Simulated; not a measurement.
# O6NbLaBa2, a composed functional: a self-consistent calculation at fixed positions

Program: an electronic-structure code (development build), plane waves with its own PAW datasets. The cell is strained, with displaced atoms. It was generated, and needn't be a real material.

## Input

Lengths are in Å, energies in eV and positions fractional. Keys for the starting density, mixing and convergence are left out.

```yaml
crystal:
  lattice:
    - [3.069038, 3.054902, 4.331082]
    - [3.071079, -3.075886, 4.344493]
    - [3.120588, 3.073828, -4.343699]
  atoms:
    - { symbol: O, position: [0.298024, 0.575285, 0.300163] }
    - { symbol: O, position: [0.713259, 0.432809, 0.705127] }
    - { symbol: Nb, position: [0.501742, 0.500125, 0.010306] }
    - { symbol: La, position: [0.99316, 0.510872, 0.505776] }
    - { symbol: Ba, position: [0.755457, 0.990088, 0.244757] }
    - { symbol: Ba, position: [0.252549, 0.009194, 0.755078] }
    - { symbol: O, position: [0.269925, 0.968766, 0.192211] }
    - { symbol: O, position: [0.222509, 0.542653, 0.811884] }
    - { symbol: O, position: [0.72232, 0.050772, 0.817704] }
    - { symbol: O, position: [0.77122, 0.460547, 0.183201] }
kpoints:
  mp_grid: { grid: [2, 3, 2], shift: [0, 0, 0] }
magnetization:
  spin_polarized: false
scf:
  occupations: { method: fermi_dirac }
hamiltonian:
  pseudopotentials: { kind: paw }
  xc: { exchange: pbesol, correlation: pbesol, exx: { coeff: 0.137 } }
basis:
  ecutwfc: 420
```

## Result

The hybrid ran on the mesh above. Its free energy and density were then corrected to a 4×4×4 mesh, by adding the change that a PBEsol run showed between the two meshes.

- Free energy: -25823.9692 eV per cell, -2582.3969 eV per atom (its zero depends on the PAW datasets)
- Valence electrons: 80
- k-points at the start of the run: 8
- Spin: not polarised

Electrons near each atom are the smooth valence density's integral over a sphere (radii in Å: O 0.95, Nb 1.40, La 1.40, Ba 1.40). The spheres may overlap, only waves up to 11 Å⁻¹ are summed, and the values aren't ionic charges.

| Atom | Electrons |
|---|---|
| O 1 | 5.74 |
| O 2 | 5.68 |
| Nb 3 | 12.06 |
| La 4 | 8.31 |
| Ba 5 | 7.33 |
| Ba 6 | 7.34 |
| O 7 | 5.67 |
| O 8 | 5.67 |
| O 9 | 5.71 |
| O 10 | 5.72 |

Long-wave Fourier components of the smooth valence density, as its integral over the cell times exp(-iG·r), in electrons:

| h k l | d, Å | Re | Im |
|---|---|---|---|
| 0 0 1 | 5.053 | 8.25 | -0.33 |
| 1 1 0 | 5.026 | 11.5 | -0.43 |
| 0 1 -1 | 5.017 | -4.50 | -0.74 |
| 1 0 0 | 4.996 | -5.19 | 0.49 |
| 0 1 0 | 4.358 | -13.8 | 0.17 |
| 1 0 1 | 4.355 | -13.1 | 1.26 |
| 1 1 -1 | 4.337 | 14.9 | 1.13 |
| 1 1 1 | 3.096 | 6.81 | -0.97 |
| 0 1 -2 | 3.084 | -9.07 | -1.17 |
| 1 0 -1 | 3.076 | -8.78 | -0.29 |
| 1 2 -1 | 3.073 | -12.1 | -0.86 |
| 1 -1 1 | 3.065 | 8.69 | -1.57 |
| 2 1 0 | 3.062 | -12.9 | 0.32 |
| 1 0 2 | 2.638 | 4.31 | 0.73 |

This state isn't known to be the ground state.
